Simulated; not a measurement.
# CuSe2, r2SCANh: a self-consistent calculation at fixed positions

Program: an electronic-structure code (development build), plane waves with its own PAW datasets. The cell is a known structure type with other elements put in, at an estimated volume. It was generated, and needn't be a real material.

## Input

Lengths are in Å, energies in eV and positions fractional. Keys for the starting density, mixing and convergence are left out.

```yaml
crystal:
  lattice:
    - [3.478285, 0.0, 0.0]
    - [-1.739143, 3.012288, 0.0]
    - [0.0, 0.0, 5.906003]
  atoms:
    - { symbol: Cu, position: [0.0, 0.0, 0.0], spin: 1.0 }
    - { symbol: Se, position: [0.3333, 0.6667, 0.2552] }
    - { symbol: Se, position: [0.6667, 0.3333, 0.7448] }
kpoints:
  mp_grid: { grid: [4, 4, 2], shift: [0, 0, 0] }
magnetization:
  spin_polarized: true
scf:
  occupations: { method: fermi_dirac }
hamiltonian:
  pseudopotentials: { kind: paw }
  xc: r2scanh
basis:
  ecutwfc: 500
```

## Result

The hybrid ran on the mesh above. Its free energy and density were then corrected to a 6×6×3 mesh, by adding the change that an r2SCAN run showed between the two meshes.

- Free energy: -17585.2792 eV per cell, -5861.7597 eV per atom (its zero depends on the PAW datasets)
- Valence electrons: 51
- k-points at the start of the run: 14
- Spin: collinear
- Total spin moment of the cell: about -0.3 μB

Electrons near each atom are the smooth valence density's integral over a sphere (radii in Å: Cu 1.40, Se 1.40). The spheres may overlap, only waves up to 11 Å⁻¹ are summed, and the values aren't ionic charges. The spin moments are the program's own, from other spheres that don't overlap.

| Atom | Electrons | Spin moment, μB |
|---|---|---|
| Cu 1 | 18.61 | -0.11 |
| Se 2 | 14.83 | -0.08 |
| Se 3 | 14.83 | -0.08 |

Long-wave Fourier components of the smooth valence density, as the integral over the cell of the density times exp(-iG·r), in electrons:

| h k l | d, Å | Re | Im |
|---|---|---|---|
| 0 0 1 | 5.906 | 16.6 | 0.00 |
| 0 1 0 | 3.012 | 3.71 | 0.00 |
| 1 0 0 | 3.012 | 3.71 | 0.00 |
| 1 -1 0 | 3.012 | 3.70 | 0.00 |
| 0 0 2 | 2.953 | -6.96 | 0.00 |
| 0 1 1 | 2.683 | 31.4 | 0.00 |
| 0 1 -1 | 2.683 | -3.28 | 0.00 |
| 1 0 1 | 2.683 | -3.28 | 0.00 |
| 1 0 -1 | 2.683 | 31.4 | 0.00 |
| 1 -1 1 | 2.683 | 31.4 | 0.00 |
| 1 -1 -1 | 2.683 | -3.28 | 0.00 |
| 0 1 2 | 2.109 | 19.0 | 0.00 |
| 0 1 -2 | 2.109 | 20.9 | 0.00 |
| 1 0 2 | 2.109 | 20.9 | 0.00 |

This state isn't known to be the ground state. The atoms' spin moments are those before the correction to the finer mesh.
